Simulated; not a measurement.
# Ir4Th2, PBE0: a self-consistent calculation at fixed positions

Program: an electronic-structure code (development build), plane waves with its own PAW datasets. The cell is a known structure type with other elements put in, at an estimated volume. It was generated, and needn't be a real material.

## Input

Lengths are in Å, energies in eV and positions fractional. Keys for the starting density, mixing and convergence are left out.

```yaml
crystal:
  lattice:
    - [2.335771, 4.045673, 0.0]
    - [-2.335771, 4.045673, 0.0]
    - [0.0, 0.0, 5.902755]
  atoms:
    - { symbol: Ir, position: [0.0, 0.0, 0.0] }
    - { symbol: Ir, position: [0.0, 0.0, 0.5] }
    - { symbol: Th, position: [0.3333, 0.3334, 0.25] }
    - { symbol: Th, position: [0.6666, 0.6667, 0.75] }
    - { symbol: Ir, position: [0.3333, 0.3334, 0.75] }
    - { symbol: Ir, position: [0.6666, 0.6667, 0.25] }
kpoints:
  mp_grid: { grid: [3, 3, 2], shift: [0, 0, 0] }
magnetization:
  spin_polarized: false
scf:
  occupations: { method: cold, width: 0.0485 }
hamiltonian:
  pseudopotentials: { kind: paw }
  xc: pbe0
basis:
  ecutwfc: 420
```

## Result

The hybrid ran on the mesh above. Its free energy and density were then corrected to a 5×5×3 mesh, by adding the change that a PBE run showed between the two meshes.

- Free energy: -74204.6895 eV per cell, -12367.4482 eV per atom (its zero depends on the PAW datasets)
- Valence electrons: 92
- k-points at the start of the run: 8
- Spin: not polarised

Electrons near each atom are the smooth valence density's integral over a sphere (radii in Å: Ir 1.40, Th 1.40). The spheres may overlap, only waves up to 11 Å⁻¹ are summed, and the values aren't ionic charges.

| Atom | Electrons |
|---|---|
| Ir 1 | 15.94 |
| Ir 2 | 15.94 |
| Th 3 | 8.85 |
| Th 4 | 8.85 |
| Ir 5 | 16.32 |
| Ir 6 | 16.32 |

Long-wave Fourier components of the smooth valence density, as the integral over the cell of the density times exp(-iG·r), in electrons:

| h k l | d, Å | Re | Im |
|---|---|---|---|
| 0 1 0 | 4.046 | 6.28 | 0.01 |
| 1 0 0 | 4.046 | 6.28 | -0.01 |
| 1 1 0 | 4.046 | 6.30 | 0.00 |
| 0 1 1 | 3.337 | 11.0 | 0.00 |
| 0 1 -1 | 3.337 | -11.0 | 0.00 |
| 1 0 1 | 3.337 | 11.0 | 0.00 |
| 1 0 -1 | 3.337 | -11.0 | 0.00 |
| 1 1 1 | 3.337 | -11.0 | 0.00 |
| 1 1 -1 | 3.337 | 11.0 | 0.00 |
| 0 0 2 | 2.951 | -7.54 | 0.00 |
| 0 1 2 | 2.384 | 24.8 | 0.00 |
| 0 1 -2 | 2.384 | 24.8 | 0.00 |
| 1 0 2 | 2.384 | 24.8 | 0.00 |
| 1 0 -2 | 2.384 | 24.8 | 0.00 |

This state isn't known to be the ground state.
